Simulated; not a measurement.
# SrHfO3, PBE with spin-orbit coupling: a self-consistent calculation at fixed positions

Program: an electronic-structure code (development build), plane waves with its own PAW datasets. The cell is strained, with displaced atoms. It was generated, and needn't be a real material.

## Input

Lengths are in Å, energies in eV and positions fractional. Keys for the starting density, mixing and convergence are left out.

```yaml
crystal:
  lattice:
    - [4.037865, 0.004007, 0.071715]
    - [0.004007, 4.053407, -0.039239]
    - [0.071715, -0.039239, 4.036307]
  atoms:
    - { symbol: Sr, position: [0.9776, 0.022712, 0.93113] }
    - { symbol: Hf, position: [0.535847, 0.470028, 0.475122] }
    - { symbol: O, position: [0.484202, 0.480482, 0.013756] }
    - { symbol: O, position: [0.031447, 0.499963, 0.500935] }
    - { symbol: O, position: [0.469314, 0.01722, 0.51267] }
kpoints:
  mp_grid: { grid: [5, 5, 5], shift: [0.0, 0.0, 0.5] }
magnetization:
  noncollinear: true
  spin_orbit: true
scf:
  occupations: { method: fermi_dirac }
hamiltonian:
  pseudopotentials: { kind: paw_fr }
  xc: pbe
basis:
  ecutwfc: 420
```

## Result

- Free energy: -20995.1014 eV per cell, -4199.0203 eV per atom (its zero depends on the PAW datasets)
- Energy extrapolated to zero smearing: -20995.1014 eV per cell
- Valence electrons: 54
- k-points at the start of the run: 63
- Spin: spinor wavefunctions, with every site's spin moment under 0.01 μB

Electrons near each atom are the smooth valence density's integral over a sphere (radii in Å: Sr 1.40, Hf 1.40, O 0.95). The spheres may overlap, only waves up to 11 Å⁻¹ are summed, and the values aren't ionic charges.

| Atom | Electrons |
|---|---|
| Sr 1 | 8.05 |
| Hf 2 | 25.09 |
| O 3 | 5.82 |
| O 4 | 5.80 |
| O 5 | 5.83 |

Long-wave Fourier components of the smooth valence density, as the integral over the cell of the density times exp(-iG·r), in electrons:

| h k l | d, Å | Re | Im |
|---|---|---|---|
| 0 1 0 | 4.053 | -19.1 | -5.93 |
| 1 0 0 | 4.036 | -18.9 | 2.84 |
| 0 0 1 | 4.034 | -19.7 | -0.54 |
| 1 0 1 | 2.905 | 16.3 | 2.62 |
| 0 1 -1 | 2.887 | 16.3 | -2.65 |
| 1 1 0 | 2.863 | 16.8 | 0.83 |
| 1 -1 0 | 2.856 | 15.5 | -6.13 |
| 0 1 1 | 2.832 | 15.6 | 7.55 |
| 1 0 -1 | 2.804 | 15.2 | -6.26 |
| 1 -1 1 | 2.375 | -0.46 | 5.55 |
| 1 1 1 | 2.348 | -0.30 | -0.60 |
| 1 1 -1 | 2.322 | -0.35 | 2.44 |
| 1 -1 -1 | 2.289 | 1.73 | 8.07 |
| 0 2 0 | 2.026 | 23.0 | 3.95 |

This state isn't known to be the ground state.
